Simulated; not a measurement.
# Ru2, PBEsol with spin-orbit coupling: a self-consistent calculation at fixed positions

Program: an electronic-structure code (development build), plane waves with its own PAW datasets. The cell matches entry 9008513 of the Crystallography Open Database, at 0.973 times its volume per atom.

## Input

Lengths are in Å, energies in eV and positions fractional. Keys for the starting density, mixing and convergence are left out.

```yaml
crystal:
  lattice:
    - [2.678901, 0.0, 0.0]
    - [-1.339445, 2.319999, 0.0]
    - [0.0, 0.0, 4.242109]
  atoms:
    - { symbol: Ru, position: [0.33333, 0.66667, 0.25] }
    - { symbol: Ru, position: [0.66666, 0.33333, 0.75] }
kpoints:
  mp_grid: { grid: [8, 8, 4], shift: [0.0, 0.0, 0.5] }
magnetization:
  noncollinear: true
  spin_orbit: true
scf:
  occupations: { method: fermi_dirac, width: 0.051 }
hamiltonian:
  pseudopotentials: { kind: paw_fr }
  xc: pbesol
basis:
  ecutwfc: 420
```

## Result

- Free energy: -11636.1240 eV per cell, -5818.0620 eV per atom (its zero depends on the PAW datasets)
- Energy extrapolated to zero smearing: -11636.1178 eV per cell
- Valence electrons: 32
- k-points at the start of the run: 20
- Spin: spinor wavefunctions, with every site's spin moment under 0.01 μB

Electrons near each atom are the smooth valence density's integral over a sphere (radii in Å: Ru 1.40). The spheres may overlap, only waves up to 11 Å⁻¹ are summed, and the values aren't ionic charges.

| Atom | Electrons |
|---|---|
| Ru 1 | 15.53 |
| Ru 2 | 15.53 |

Long-wave Fourier components of the smooth valence density, as its integral over the cell times exp(-iG·r), in electrons:

| h k l | d, Å | Re | Im |
|---|---|---|---|
| 0 1 0 | 2.320 | -7.17 | 0.00 |
| 1 0 0 | 2.320 | -7.17 | 0.00 |
| 1 -1 0 | 2.320 | -7.17 | 0.00 |
| 0 0 2 | 2.121 | -12.6 | 0.00 |
| 0 1 1 | 2.035 | 10.2 | 0.00 |
| 0 1 -1 | 2.035 | -10.2 | 0.00 |
| 1 0 1 | 2.035 | -10.2 | 0.00 |
| 1 0 -1 | 2.035 | 10.2 | 0.00 |
| 1 -1 1 | 2.035 | 10.2 | 0.00 |
| 1 -1 -1 | 2.035 | -10.2 | 0.00 |
| 0 1 2 | 1.565 | 3.46 | 0.00 |
| 0 1 -2 | 1.565 | 3.46 | 0.00 |
| 1 0 2 | 1.565 | 3.46 | 0.00 |
| 1 0 -2 | 1.565 | 3.46 | 0.00 |

This state isn't known to be the ground state.
